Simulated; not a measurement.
# Ba2WNiO6, PBEsol: a self-consistent calculation at fixed positions

Program: an electronic-structure code (development build), plane waves with its own PAW datasets. The cell is strained, with displaced atoms. It was generated, and needn't be a real material.

## Input

Lengths are in Å, energies in eV and positions fractional. Keys for the starting density, mixing and convergence are left out.

```yaml
crystal:
  lattice:
    - [-0.207777, 3.981297, 3.847561]
    - [3.891023, -0.211126, 3.85091]
    - [3.797209, 3.890833, -0.117312]
  atoms:
    - { symbol: Ba, position: [0.258743, 0.248839, 0.257037] }
    - { symbol: Ba, position: [0.743655, 0.74244, 0.752469] }
    - { symbol: W, position: [0.003093, 0.003989, 0.981751] }
    - { symbol: Ni, position: [0.510253, 0.482486, 0.509177] }
    - { symbol: O, position: [0.750427, 0.252025, 0.236879] }
    - { symbol: O, position: [0.262609, 0.754786, 0.243575] }
    - { symbol: O, position: [0.250678, 0.74916, 0.750256] }
    - { symbol: O, position: [0.761844, 0.249359, 0.746569] }
    - { symbol: O, position: [0.237431, 0.243723, 0.763449] }
    - { symbol: O, position: [0.758346, 0.754143, 0.23157] }
kpoints:
  mp_grid: { grid: [4, 4, 4], shift: [0.5, 0.5, 0.5] }
magnetization:
  spin_polarized: false
scf:
  occupations: { method: fermi_dirac, width: 0.1256 }
  lower_state_search: "off"
hamiltonian:
  pseudopotentials: { kind: paw }
  xc: pbesol
basis:
  ecutwfc: 420
```

## Result

- Free energy: -31159.0151 eV per cell, -3115.9015 eV per atom (its zero depends on the PAW datasets)
- Energy extrapolated to zero smearing: -31158.9175 eV per cell
- Valence electrons: 88
- k-points at the start of the run: 32
- Spin: not polarised

Electrons near each atom are the smooth valence density's integral over a sphere (radii in Å: Ba 1.40, W 1.40, Ni 1.38, O 0.95). The spheres may overlap, only waves up to 11 Å⁻¹ are summed, and the values aren't ionic charges.

| Atom | Electrons |
|---|---|
| Ba 1 | 7.47 |
| Ba 2 | 7.47 |
| W 3 | 13.41 |
| Ni 4 | 18.03 |
| O 5 | 5.70 |
| O 6 | 5.64 |
| O 7 | 5.71 |
| O 8 | 5.73 |
| O 9 | 5.77 |
| O 10 | 5.71 |

Long-wave Fourier components of the smooth valence density, as its integral over the cell times exp(-iG·r), in electrons:

| h k l | d, Å | Re | Im |
|---|---|---|---|
| 0 1 0 | 4.689 | -5.22 | -1.93 |
| 1 0 0 | 4.687 | -5.38 | 0.82 |
| 0 0 1 | 4.551 | -4.15 | 1.99 |
| 1 1 1 | 4.372 | -4.49 | 0.83 |
| 1 0 1 | 4.031 | 23.8 | 0.60 |
| 0 1 1 | 3.938 | 23.9 | 1.67 |
| 1 1 0 | 3.905 | 24.0 | -1.12 |
| 1 -1 0 | 2.931 | 17.8 | -1.89 |
| 0 1 -1 | 2.851 | 17.2 | 1.69 |
| 1 0 -1 | 2.817 | 17.2 | -1.38 |
| 2 1 1 | 2.761 | 16.8 | 0.23 |
| 1 2 1 | 2.731 | 16.4 | 0.45 |
| 1 1 2 | 2.716 | 16.2 | 0.11 |
| 1 -1 1 | 2.487 | -6.56 | 3.55 |

This state isn't known to be the ground state.
